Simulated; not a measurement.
# Cu2Si2Ce, PBE +U: a self-consistent calculation at fixed positions

Program: an electronic-structure code (development build), plane waves with its own PAW datasets. The cell is a known structure type with other elements put in, then strained and with its atoms displaced. It was generated, and needn't be a real material.

## Input

Lengths are in Å, energies in eV and positions fractional. Keys for the starting density, mixing and convergence are left out.

```yaml
crystal:
  lattice:
    - [0.021985, 4.159008, 0.02636]
    - [4.068788, 0.021985, 0.009807]
    - [2.033911, 2.059652, -4.876933]
  atoms:
    - { symbol: Cu, position: [0.777021, 0.271405, 0.477916] }
    - { symbol: Cu, position: [0.234577, 0.739934, 0.522099] }
    - { symbol: Si, position: [0.350433, 0.326869, 0.293394] }
    - { symbol: Si, position: [0.60624, 0.599688, 0.749049] }
    - { symbol: Ce, position: [0.972344, 0.996889, 0.997508] }
kpoints:
  mp_grid: { grid: [5, 5, 4], shift: [0.0, 0.0, 0.0] }
magnetization:
  spin_polarized: false
scf:
  occupations: { method: fermi_dirac }
hamiltonian:
  pseudopotentials: { kind: paw }
  xc: pbe
  hubbard:
    projectors: all-electron-ortho-atomic
    sites: [{ species: Cu, l: d, u_eff: 3.33 }]
basis:
  ecutwfc: 420
```

## Result

- Free energy: -21098.9780 eV per cell, -4219.7956 eV per atom (its zero depends on the PAW datasets)
- Energy extrapolated to zero smearing: -21098.8806 eV per cell
- Valence electrons: 58
- k-points at the start of the run: 51
- Spin: not polarised

Electrons near each atom are the smooth valence density's integral over a sphere (radii in Å: Cu 1.40, Si 1.40, Ce 1.40). The spheres may overlap, only waves up to 11 Å⁻¹ are summed, and the values aren't ionic charges.

| Atom | Electrons |
|---|---|
| Cu 1 | 18.96 |
| Cu 2 | 18.97 |
| Si 3 | 3.65 |
| Si 4 | 3.50 |
| Ce 5 | 9.33 |

Eigenvalues of the Hubbard occupation matrices (for one spin):

- Cu 1 3d: 0.96 0.97 0.97 0.98 0.99
- Cu 2 3d: 0.96 0.97 0.97 0.98 0.99

Long-wave Fourier components of the smooth valence density, as its integral over the cell times exp(-iG·r), in electrons:

| h k l | d, Å | Re | Im |
|---|---|---|---|
| 0 0 1 | 4.895 | -26.3 | 0.23 |
| 1 0 0 | 3.845 | 8.04 | 0.61 |
| 1 0 1 | 3.810 | 4.17 | 1.21 |
| 0 1 0 | 3.763 | 0.85 | -0.33 |
| 0 1 1 | 3.751 | 2.64 | 0.03 |
| 1 1 1 | 2.924 | -22.5 | 3.47 |
| 1 -1 0 | 2.893 | -22.7 | 0.48 |
| 1 0 -1 | 2.583 | -2.97 | 1.08 |
| 1 0 2 | 2.552 | 0.36 | 0.68 |
| 0 1 -1 | 2.551 | 10.5 | 0.15 |
| 0 1 2 | 2.540 | 8.97 | -0.03 |
| 1 1 0 | 2.524 | 28.9 | -1.34 |
| 1 1 2 | 2.497 | 29.2 | -1.28 |
| 1 -1 -1 | 2.496 | 29.0 | 0.40 |

This state isn't known to be the ground state.
